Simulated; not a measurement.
# Tb4As4, PBE: a self-consistent calculation at fixed positions

Program: an electronic-structure code (development build), plane waves with its own PAW datasets. The cell is strained, with displaced atoms. It was generated, and needn't be a real material.

## Input

Lengths are in Å, energies in eV and positions fractional. Keys for the starting density, mixing and convergence are left out.

```yaml
crystal:
  lattice:
    - [-2.882482, 5.851506, 2.924953]
    - [2.907013, -2.897602, 5.818136]
    - [2.868213, 2.906655, 0.023926]
  atoms:
    - { symbol: Tb, position: [0.259582, 0.369417, 0.878346] }
    - { symbol: Tb, position: [0.252746, 0.869902, 0.396231] }
    - { symbol: Tb, position: [0.758533, 0.120764, 0.599614] }
    - { symbol: Tb, position: [0.746486, 0.641432, 0.130596] }
    - { symbol: As, position: [0.99335, 0.012682, 0.036882] }
    - { symbol: As, position: [0.991057, 0.487199, 0.489021] }
    - { symbol: As, position: [0.50666, 0.753131, 0.755072] }
    - { symbol: As, position: [0.482362, 0.241662, 0.27623] }
kpoints:
  mp_grid: { grid: [3, 3, 5], shift: [0.0, 0.0, 0.5] }
magnetization:
  spin_polarized: true
scf:
  occupations: { method: fermi_dirac }
hamiltonian:
  pseudopotentials: { kind: paw }
  xc: pbe
basis:
  ecutwfc: 420
```

## Result

- Free energy: -59211.0845 eV per cell, -7401.3856 eV per atom (its zero depends on the PAW datasets)
- Energy extrapolated to zero smearing: -59210.7964 eV per cell
- Valence electrons: 136
- k-points at the start of the run: 23
- Spin: collinear
- Total spin moment of the cell: about 11.9 μB

Electrons near each atom are the smooth valence density's integral over a sphere (radii in Å: Tb 1.40, As 1.40). The spheres may overlap, only waves up to 11 Å⁻¹ are summed, and the values aren't ionic charges. The spin moments are the program's own, from other spheres that don't overlap.

| Atom | Electrons | Spin moment, μB |
|---|---|---|
| Tb 1 | 16.76 | -5.87 |
| Tb 2 | 16.72 | 5.86 |
| Tb 3 | 16.80 | 5.87 |
| Tb 4 | 16.73 | 5.87 |
| As 5 | 14.32 | -0.01 |
| As 6 | 14.20 | -0.01 |
| As 7 | 14.30 | -0.01 |
| As 8 | 14.25 | -0.01 |

Long-wave Fourier components of the smooth valence density, as its integral over the cell times exp(-iG·r), in electrons:

| h k l | d, Å | Re | Im |
|---|---|---|---|
| 0 1 0 | 7.014 | 2.65 | -0.77 |
| 1 0 0 | 6.714 | -0.70 | 0.41 |
| 1 -1 0 | 5.330 | 3.67 | 3.72 |
| 1 1 0 | 4.480 | -2.83 | -1.30 |
| 1 0 1 | 3.926 | 1.61 | -4.23 |
| 0 0 1 | 3.887 | -4.62 | -4.20 |
| 0 2 0 | 3.507 | -3.90 | -0.49 |
| 1 -1 1 | 3.494 | 6.00 | 0.85 |
| 0 1 1 | 3.481 | -2.30 | -0.21 |
| 1 1 1 | 3.361 | -6.79 | 0.14 |
| 2 0 0 | 3.357 | -6.63 | 6.36 |
| 1 -2 0 | 3.354 | -6.13 | 2.23 |
| 0 1 -1 | 3.324 | -6.41 | 4.00 |
| 2 -1 0 | 3.254 | -5.93 | 3.00 |

This state isn't known to be the ground state. An open f shell has many self-consistent states, and a run often ends in a higher one.
